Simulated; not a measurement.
# H8Cl2N4Zn, a composed functional: a self-consistent calculation at fixed positions

Program: an electronic-structure code (development build), plane waves with its own PAW datasets. The cell is strained, with displaced atoms. It was generated, and needn't be a real material.

## Input

Lengths are in Å, energies in eV and positions fractional. Keys for the starting density, mixing and convergence are left out.

```yaml
crystal:
  lattice:
    - [4.54454, 3.990429, 0.023888]
    - [4.514033, -3.955802, 0.006745]
    - [1.100656, -0.004354, -4.00836]
  atoms:
    - { symbol: H, position: [0.325194, 0.987213, 0.45704] }
    - { symbol: H, position: [0.000923, 0.675348, 0.535166] }
    - { symbol: H, position: [0.676516, 0.00546, 0.533878] }
    - { symbol: H, position: [0.992503, 0.325193, 0.464802] }
    - { symbol: Cl, position: [0.290803, 0.287899, 0.992697] }
    - { symbol: Cl, position: [0.714387, 0.724664, 0.002848] }
    - { symbol: "N", position: [0.239193, 0.851845, 0.609037] }
    - { symbol: "N", position: [0.150364, 0.763692, 0.376109] }
    - { symbol: "N", position: [0.758513, 0.147024, 0.37335] }
    - { symbol: "N", position: [0.854928, 0.242476, 0.618641] }
    - { symbol: H, position: [0.379332, 0.728515, 0.668749] }
    - { symbol: H, position: [0.272012, 0.621053, 0.335035] }
    - { symbol: H, position: [0.615316, 0.269635, 0.331822] }
    - { symbol: H, position: [0.734865, 0.378241, 0.662313] }
    - { symbol: Zn, position: [0.999598, 0.993244, 0.009037] }
kpoints:
  mp_grid: { grid: [3, 3, 5], shift: [0.5, 0.0, 0.5] }
magnetization:
  spin_polarized: false
scf:
  occupations: { method: fermi_dirac }
  lower_state_search: "off"
hamiltonian:
  pseudopotentials: { kind: paw }
  xc: { exchange: { pbe: 0.46, slater: 0.54 }, correlation: pbe }
basis:
  ecutwfc: 420
```

## Result

- Free energy: -6991.7338 eV per cell, -466.1156 eV per atom (its zero depends on the PAW datasets)
- Energy extrapolated to zero smearing: -6991.7338 eV per cell
- Valence electrons: 54
- k-points at the start of the run: 23
- Spin: not polarised

Electrons near each atom are the smooth valence density's integral over a sphere (radii in Å: H 0.66, Cl 1.28, N 1.02, Zn 1.40). The spheres may overlap, only waves up to 11 Å⁻¹ are summed, and the values aren't ionic charges.

| Atom | Electrons |
|---|---|
| H 1 | 0.90 |
| H 2 | 0.77 |
| H 3 | 0.85 |
| H 4 | 0.88 |
| Cl 5 | 6.15 |
| Cl 6 | 6.17 |
| N 7 | 5.46 |
| N 8 | 5.41 |
| N 9 | 5.29 |
| N 10 | 5.34 |
| H 11 | 0.84 |
| H 12 | 0.86 |
| H 13 | 0.84 |
| H 14 | 0.91 |
| Zn 15 | 11.36 |

Long-wave Fourier components of the smooth valence density, as its integral over the cell times exp(-iG·r), in electrons:

| h k l | d, Å | Re | Im |
|---|---|---|---|
| 1 0 0 | 5.905 | 13.4 | 0.00 |
| 0 1 0 | 5.856 | 13.9 | 0.55 |
| 1 1 0 | 4.372 | 15.4 | 0.77 |
| 0 0 1 | 4.012 | 3.79 | -0.84 |
| 1 -1 0 | 3.973 | 4.01 | -0.18 |
| 0 1 1 | 3.625 | 4.52 | -0.58 |
| 1 0 1 | 3.624 | 3.97 | -0.18 |
| 1 1 1 | 3.438 | -1.02 | 0.19 |
| 1 0 -1 | 3.079 | 2.83 | 0.69 |
| 0 1 -1 | 3.065 | 2.82 | 1.08 |
| 2 0 0 | 2.953 | -6.77 | 0.32 |
| 0 2 0 | 2.928 | -6.90 | 1.49 |
| 1 -1 -1 | 2.829 | 23.2 | 0.07 |
| 1 -1 1 | 2.817 | 22.8 | -0.18 |

This state isn't known to be the ground state.
